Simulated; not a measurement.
# Mg2Cu4F2S8Co, r2SCAN: a self-consistent calculation at fixed positions

Program: an electronic-structure code (development build), plane waves with its own PAW datasets. The cell is a crystal's, with a point defect. It was generated, and needn't be a real material.

## Input

Lengths are in Å, energies in eV and positions fractional. Keys for the starting density, mixing and convergence are left out.

```yaml
crystal:
  lattice:
    - [7.535132, 0.106467, -0.078537]
    - [0.090813, 6.458046, -0.043265]
    - [-0.064008, -0.041339, 6.301542]
  atoms:
    - { symbol: Mg, position: [0.990773, 0.665578, 0.500158] }
    - { symbol: Mg, position: [0.496945, 0.336402, 0.99595] }
    - { symbol: Cu, position: [0.251998, 0.195423, 0.502328] }
    - { symbol: Cu, position: [0.251693, 0.824491, 0.99937] }
    - { symbol: Cu, position: [0.751617, 0.186454, 0.478126] }
    - { symbol: Cu, position: [0.75255, 0.826895, 0.986357] }
    - { symbol: F, position: [0.00832, 0.315827, 0.997708] }
    - { symbol: F, position: [0.498846, 0.680802, 0.497244] }
    - { symbol: S, position: [0.242082, 0.160537, 0.124965] }
    - { symbol: S, position: [0.2625, 0.841853, 0.636965] }
    - { symbol: S, position: [0.757317, 0.161036, 0.12631] }
    - { symbol: S, position: [0.735822, 0.839551, 0.621319] }
    - { symbol: S, position: [0.998044, 0.320119, 0.638855] }
    - { symbol: S, position: [0.501032, 0.692307, 0.152884] }
    - { symbol: S, position: [0.993599, 0.651535, 0.106314] }
    - { symbol: S, position: [0.494309, 0.360261, 0.611404] }
    - { symbol: Co, position: [0.006541, 0.047643, 0.867683] }
kpoints:
  mp_grid: { grid: [3, 3, 3], shift: [0.5, 0.0, 0.0] }
magnetization:
  spin_polarized: false
scf:
  occupations: { method: fermi_dirac }
  lower_state_search: "off"
hamiltonian:
  pseudopotentials: { kind: paw }
  xc: r2scan
basis:
  ecutwfc: 500
```

## Result

- Free energy: -44373.1284 eV per cell, -2610.1840 eV per atom (its zero depends on the PAW datasets)
- Energy extrapolated to zero smearing: -44372.9150 eV per cell
- Valence electrons: 175
- k-points at the start of the run: 14
- Spin: not polarised

Electrons near each atom are the smooth valence density's integral over a sphere (radii in Å: Mg 1.40, Cu 1.40, F 0.96, S 1.32, Co 1.39). The spheres may overlap, only waves up to 11 Å⁻¹ are summed, and the values aren't ionic charges.

| Atom | Electrons |
|---|---|
| Mg 1 | 9.13 |
| Mg 2 | 9.16 |
| Cu 3 | 18.65 |
| Cu 4 | 18.79 |
| Cu 5 | 18.62 |
| Cu 6 | 18.76 |
| F 7 | 6.71 |
| F 8 | 6.62 |
| S 9 | 5.31 |
| S 10 | 5.23 |
| S 11 | 5.37 |
| S 12 | 5.27 |
| S 13 | 5.45 |
| S 14 | 5.25 |
| S 15 | 5.28 |
| S 16 | 5.27 |
| Co 17 | 16.67 |

Long-wave Fourier components of the smooth valence density, as its integral over the cell times exp(-iG·r), in electrons:

| h k l | d, Å | Re | Im |
|---|---|---|---|
| 1 0 0 | 7.532 | 15.7 | -0.55 |
| 0 1 0 | 6.456 | 30.3 | -5.78 |
| 0 0 1 | 6.300 | 10.6 | 11.2 |
| 1 1 0 | 4.971 | 12.8 | -3.00 |
| 1 0 -1 | 4.881 | 6.06 | -12.9 |
| 1 -1 0 | 4.835 | 15.6 | 3.82 |
| 1 0 1 | 4.785 | 10.4 | 10.2 |
| 0 1 -1 | 4.538 | 12.6 | 22.3 |
| 0 1 1 | 4.480 | 13.5 | 41.8 |
| 1 1 -1 | 3.947 | 7.87 | -9.87 |
| 1 1 1 | 3.859 | 14.9 | 3.58 |
| 1 -1 -1 | 3.842 | 11.9 | -11.8 |
| 1 -1 1 | 3.829 | 8.14 | 14.8 |
| 2 0 0 | 3.766 | -22.3 | 1.59 |

This state isn't known to be the ground state.
